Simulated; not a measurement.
# K2P2Mn2, a composed functional: a self-consistent calculation at fixed positions

Program: an electronic-structure code (development build), plane waves with its own PAW datasets. The cell matches entry 1521902 of the Crystallography Open Database, at 1.019 times its volume per atom.

## Input

Lengths are in Å, energies in eV and positions fractional. Keys for the starting density, mixing and convergence are left out.

```yaml
crystal:
  lattice:
    - [4.261574, 0.0, 0.0]
    - [0.0, 4.261574, 0.0]
    - [0.0, 0.0, 7.664837]
  atoms:
    - { symbol: K, position: [0.0, 0.5, 0.644] }
    - { symbol: K, position: [0.5, 0.0, 0.356] }
    - { symbol: P, position: [0.0, 0.5, 0.182] }
    - { symbol: P, position: [0.5, 0.0, 0.818] }
    - { symbol: Mn, position: [0.0, 0.0, 0.0] }
    - { symbol: Mn, position: [0.5, 0.5, 0.0] }
kpoints:
  mp_grid: { grid: [3, 3, 1], shift: [0, 0, 0] }
magnetization:
  spin_polarized: false
scf:
  occupations: { method: fermi_dirac, width: 0.0352 }
hamiltonian:
  pseudopotentials: { kind: paw }
  xc: { preset: r2scan0, exx: 0.244 }
basis:
  ecutwfc: 500
```

## Result

The hybrid ran on the mesh above. Its free energy and density were then corrected to a 4×4×3 mesh, by adding the change that an r2SCAN run showed between the two meshes.

- Free energy: -12403.1768 eV per cell, -2067.1961 eV per atom (its zero depends on the PAW datasets)
- Valence electrons: 58
- k-points at the start of the run: 3
- Spin: not polarised

Electrons near each atom are the smooth valence density's integral over a sphere (radii in Å: K 1.40, P 1.39, Mn 1.40). The spheres may overlap, only waves up to 11 Å⁻¹ are summed, and the values aren't ionic charges.

| Atom | Electrons |
|---|---|
| K 1 | 7.87 |
| K 2 | 7.87 |
| P 3 | 4.49 |
| P 4 | 4.49 |
| Mn 5 | 14.22 |
| Mn 6 | 14.22 |

Long-wave Fourier components of the smooth valence density, as its integral over the cell times exp(-iG·r), in electrons:

| h k l | d, Å | Re | Im |
|---|---|---|---|
| 0 0 1 | 7.665 | 21.9 | 0.00 |
| 0 0 2 | 3.832 | 16.8 | 0.00 |
| 0 1 1 | 3.725 | 0.00 | -4.48 |
| 0 1 -1 | 3.725 | 0.00 | 4.48 |
| 1 0 1 | 3.725 | 0.00 | 4.48 |
| 1 0 -1 | 3.725 | 0.00 | -4.48 |
| 1 1 0 | 3.013 | 6.85 | 0.00 |
| 1 -1 0 | 3.013 | 6.85 | 0.00 |
| 0 1 2 | 2.850 | 0.00 | 11.5 |
| 0 1 -2 | 2.850 | 0.00 | -11.5 |
| 1 0 2 | 2.850 | 0.00 | -11.5 |
| 1 0 -2 | 2.850 | 0.00 | 11.5 |
| 1 1 1 | 2.804 | 24.6 | 0.00 |
| 1 1 -1 | 2.804 | 24.6 | 0.00 |

This state isn't known to be the ground state.
